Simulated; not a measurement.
# Bi4FeS7, PBE: a self-consistent calculation at fixed positions

Program: an electronic-structure code (development build), plane waves with its own PAW datasets. The cell is strained, with displaced atoms. It was generated, and needn't be a real material.

## Input

Lengths are in Å, energies in eV and positions fractional. Keys for the starting density, mixing and convergence are left out.

```yaml
crystal:
  lattice:
    - [-0.023714, 4.028122, -0.046632]
    - [6.51628, -2.052195, 0.071058]
    - [2.906996, 0.117026, -11.542346]
  atoms:
    - { symbol: Bi, position: [0.15759, 0.23917, 0.071965] }
    - { symbol: Bi, position: [0.899824, 0.768281, 0.920058] }
    - { symbol: Bi, position: [0.354474, 0.647813, 0.341484] }
    - { symbol: Bi, position: [0.684109, 0.358904, 0.669939] }
    - { symbol: Fe, position: [0.040584, 0.017115, 0.511435] }
    - { symbol: S, position: [0.973349, 0.948035, 0.304203] }
    - { symbol: S, position: [0.073487, 0.057702, 0.700745] }
    - { symbol: S, position: [0.249047, 0.510569, 0.850174] }
    - { symbol: S, position: [0.734144, 0.488042, 0.147881] }
    - { symbol: S, position: [0.34625, 0.698155, 0.550091] }
    - { symbol: S, position: [0.662123, 0.313709, 0.457538] }
    - { symbol: S, position: [0.508133, 0.993937, 0.996005] }
kpoints:
  mp_grid: { grid: [5, 3, 2], shift: [0.5, 0.5, 0.5] }
magnetization:
  spin_polarized: false
scf:
  occupations: { method: fermi_dirac }
  lower_state_search: "off"
hamiltonian:
  pseudopotentials: { kind: paw }
  xc: pbe
basis:
  ecutwfc: 420
```

## Result

- Free energy: -60382.9056 eV per cell, -5031.9088 eV per atom (its zero depends on the PAW datasets)
- Energy extrapolated to zero smearing: -60382.7887 eV per cell
- Valence electrons: 118
- k-points at the start of the run: 15
- Spin: not polarised

Electrons near each atom are the smooth valence density's integral over a sphere (radii in Å: Bi 1.40, Fe 1.40, S 1.32). The spheres may overlap, only waves up to 11 Å⁻¹ are summed, and the values aren't ionic charges.

| Atom | Electrons |
|---|---|
| Bi 1 | 12.61 |
| Bi 2 | 12.62 |
| Bi 3 | 12.64 |
| Bi 4 | 12.63 |
| Fe 5 | 15.13 |
| S 6 | 5.22 |
| S 7 | 5.31 |
| S 8 | 5.21 |
| S 9 | 5.18 |
| S 10 | 5.20 |
| S 11 | 5.20 |
| S 12 | 5.29 |

Long-wave Fourier components of the smooth valence density, as its integral over the cell times exp(-iG·r), in electrons:

| h k l | d, Å | Re | Im |
|---|---|---|---|
| 0 0 1 | 11.561 | -6.96 | 2.76 |
| 0 1 0 | 6.318 | 2.26 | -1.18 |
| 0 1 1 | 6.198 | 0.34 | 1.36 |
| 0 0 2 | 5.780 | 19.2 | -0.48 |
| 0 1 -1 | 5.062 | -10.4 | -0.20 |
| 0 1 2 | 4.881 | -12.7 | -2.35 |
| 1 -1 0 | 3.856 | 19.7 | -4.22 |
| 0 0 3 | 3.854 | 7.56 | 1.09 |
| 0 1 -2 | 3.836 | 45.0 | 0.03 |
| 1 0 0 | 3.818 | 14.5 | -5.16 |
| 1 0 1 | 3.731 | -8.41 | 4.84 |
| 1 -1 -1 | 3.714 | -10.9 | 1.39 |
| 0 1 3 | 3.704 | -30.3 | 5.12 |
| 1 -1 1 | 3.604 | 14.8 | -1.90 |

This state isn't known to be the ground state.
